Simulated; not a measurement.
# NO2NaIr3Dy, a composed functional: a self-consistent calculation at fixed positions

Program: an electronic-structure code (development build), plane waves with its own PAW datasets. The cell is a stack of two films. It was generated, and needn't be a real material.

## Input

Lengths are in Å, energies in eV and positions fractional. Keys for the starting density, mixing and convergence are left out.

```yaml
crystal:
  lattice:
    - [4.091373, -0.008054, 0.003558]
    - [-0.305497, 4.062977, -0.004709]
    - [0.006351, -0.007983, 7.280862]
  atoms:
    - { symbol: "N", position: [0.165534, 0.316899, 0.223332] }
    - { symbol: O, position: [0.915568, 0.347916, 0.317912] }
    - { symbol: O, position: [0.178012, 0.041084, 0.147337] }
    - { symbol: Na, position: [0.63135, 0.790086, 0.230833] }
    - { symbol: Ir, position: [0.512432, 0.414353, 0.846215], spin: 1.0 }
    - { symbol: Ir, position: [0.011221, 0.908258, 0.852441], spin: -1.0 }
    - { symbol: Ir, position: [0.02038, 0.419039, 0.622645], spin: 1.0 }
    - { symbol: Dy, position: [0.5093, 0.902563, 0.601076], spin: -5.0 }
kpoints:
  mp_grid: { grid: [5, 5, 3], shift: [0.5, 0.0, 0.5] }
magnetization:
  spin_polarized: true
scf:
  occupations: { method: fermi_dirac }
hamiltonian:
  pseudopotentials: { kind: paw }
  xc: { exchange: r2scan, correlation: pbesol }
basis:
  ecutwfc: 500
```

## Result

- Free energy: -49525.7448 eV per cell, -6190.7181 eV per atom (its zero depends on the PAW datasets)
- Energy extrapolated to zero smearing: -49525.6696 eV per cell
- Valence electrons: 97
- k-points at the start of the run: 38
- Spin: collinear
- Total spin moment of the cell: about -4.7 μB

Electrons near each atom are the smooth valence density's integral over a sphere (radii in Å: N 1.02, O 0.95, Na 1.40, Ir 1.40, Dy 1.40). The spheres may overlap, only waves up to 11 Å⁻¹ are summed, and the values aren't ionic charges. The spin moments are the program's own, from other spheres that don't overlap.

| Atom | Electrons | Spin moment, μB |
|---|---|---|
| N 1 | 6.09 | -0.06 |
| O 2 | 6.06 | -0.01 |
| O 3 | 6.04 | 0.00 |
| Na 4 | 8.39 | 0.00 |
| Ir 5 | 16.04 | 0.26 |
| Ir 6 | 16.01 | 0.00 |
| Ir 7 | 16.19 | 0.10 |
| Dy 8 | 18.19 | -4.94 |

Long-wave Fourier components of the smooth valence density, as its integral over the cell times exp(-iG·r), in electrons:

| h k l | d, Å | Re | Im |
|---|---|---|---|
| 0 0 1 | 7.281 | -4.72 | 24.1 |
| 1 0 0 | 4.079 | 0.85 | -0.52 |
| 0 1 0 | 4.062 | 3.20 | 1.28 |
| 0 0 2 | 3.640 | -18.2 | -7.31 |
| 1 0 1 | 3.561 | 3.90 | -6.11 |
| 1 0 -1 | 3.556 | 1.32 | -0.01 |
| 0 1 -1 | 3.551 | 4.07 | 1.15 |
| 0 1 1 | 3.544 | 0.12 | -2.78 |
| 1 -1 0 | 2.996 | 2.51 | 8.52 |
| 1 1 0 | 2.774 | -10.3 | -12.3 |
| 1 -1 1 | 2.773 | 32.5 | -20.1 |
| 1 -1 -1 | 2.768 | 17.8 | -15.2 |
| 1 0 2 | 2.718 | -7.92 | 1.56 |
| 0 1 -2 | 2.714 | -0.51 | 7.93 |

This state isn't known to be the ground state. An open f shell has many self-consistent states, and a run often ends in a higher one.
